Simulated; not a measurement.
# Rh3Sn3Re3, a composed functional: a self-consistent calculation at fixed positions

Program: an electronic-structure code (development build), plane waves with its own PAW datasets. The cell is a known structure type with other elements put in, at an estimated volume. It was generated, and needn't be a real material.

## Input

Lengths are in Å, energies in eV and positions fractional. Keys for the starting density, mixing and convergence are left out.

```yaml
crystal:
  lattice:
    - [7.010498, 0.0, 0.0]
    - [-3.505249, 6.071272, 0.0]
    - [0.0, 0.0, 3.599144]
  atoms:
    - { symbol: Rh, position: [0.6667, 0.3333, 0.5] }
    - { symbol: Rh, position: [0.3333, 0.6667, 0.5] }
    - { symbol: Sn, position: [0.25849, 0.0, 0.5] }
    - { symbol: Sn, position: [0.74151, 0.74151, 0.5] }
    - { symbol: Sn, position: [0.0, 0.25849, 0.5] }
    - { symbol: Rh, position: [0.0, 0.0, 0.0] }
    - { symbol: Re, position: [0.59265, 0.0, 0.0] }
    - { symbol: Re, position: [0.40735, 0.40735, 0.0] }
    - { symbol: Re, position: [0.0, 0.59265, 0.0] }
kpoints:
  mp_grid: { grid: [2, 2, 3], shift: [0, 0, 0] }
magnetization:
  spin_polarized: false
scf:
  occupations: { method: cold, width: 0.0129 }
hamiltonian:
  pseudopotentials: { kind: paw }
  xc:
    exchange: pbe
    correlation: pbe
    exx: { coeff: 0.444, omega: 0.197 }
basis:
  ecutwfc: 420
```

## Result

The hybrid ran on the mesh above. Its free energy and density were then corrected to a 3×3×5 mesh, by adding the change that a PBE run showed between the two meshes.

- Free energy: -69918.0811 eV per cell, -7768.6757 eV per atom (its zero depends on the PAW datasets)
- Valence electrons: 138
- k-points at the start of the run: 6
- Spin: not polarised

Electrons near each atom are the smooth valence density's integral over a sphere (radii in Å: Rh 1.40, Sn 1.40, Re 1.40). The spheres may overlap, only waves up to 11 Å⁻¹ are summed, and the values aren't ionic charges.

| Atom | Electrons |
|---|---|
| Rh 1 | 16.58 |
| Rh 2 | 16.58 |
| Sn 3 | 12.51 |
| Sn 4 | 12.51 |
| Sn 5 | 12.51 |
| Rh 6 | 16.93 |
| Re 7 | 13.29 |
| Re 8 | 13.29 |
| Re 9 | 13.29 |

Long-wave Fourier components of the smooth valence density, as its integral over the cell times exp(-iG·r), in electrons:

| h k l | d, Å | Re | Im |
|---|---|---|---|
| 0 1 0 | 6.071 | 2.08 | 0.00 |
| 1 0 0 | 6.071 | 2.08 | 0.00 |
| 1 -1 0 | 6.071 | 2.06 | 0.00 |
| 0 0 1 | 3.599 | -11.3 | 0.00 |
| 1 1 0 | 3.505 | 14.1 | -0.20 |
| 1 -2 0 | 3.505 | 14.1 | -0.20 |
| 2 -1 0 | 3.505 | 14.1 | 0.20 |
| 0 1 1 | 3.096 | 9.03 | 0.00 |
| 0 1 -1 | 3.096 | 9.03 | 0.00 |
| 1 0 1 | 3.096 | 9.03 | 0.00 |
| 1 0 -1 | 3.096 | 9.03 | 0.00 |
| 1 -1 1 | 3.096 | 9.04 | 0.00 |
| 1 -1 -1 | 3.096 | 9.04 | 0.00 |
| 0 2 0 | 3.036 | 6.66 | 0.00 |

This state isn't known to be the ground state.
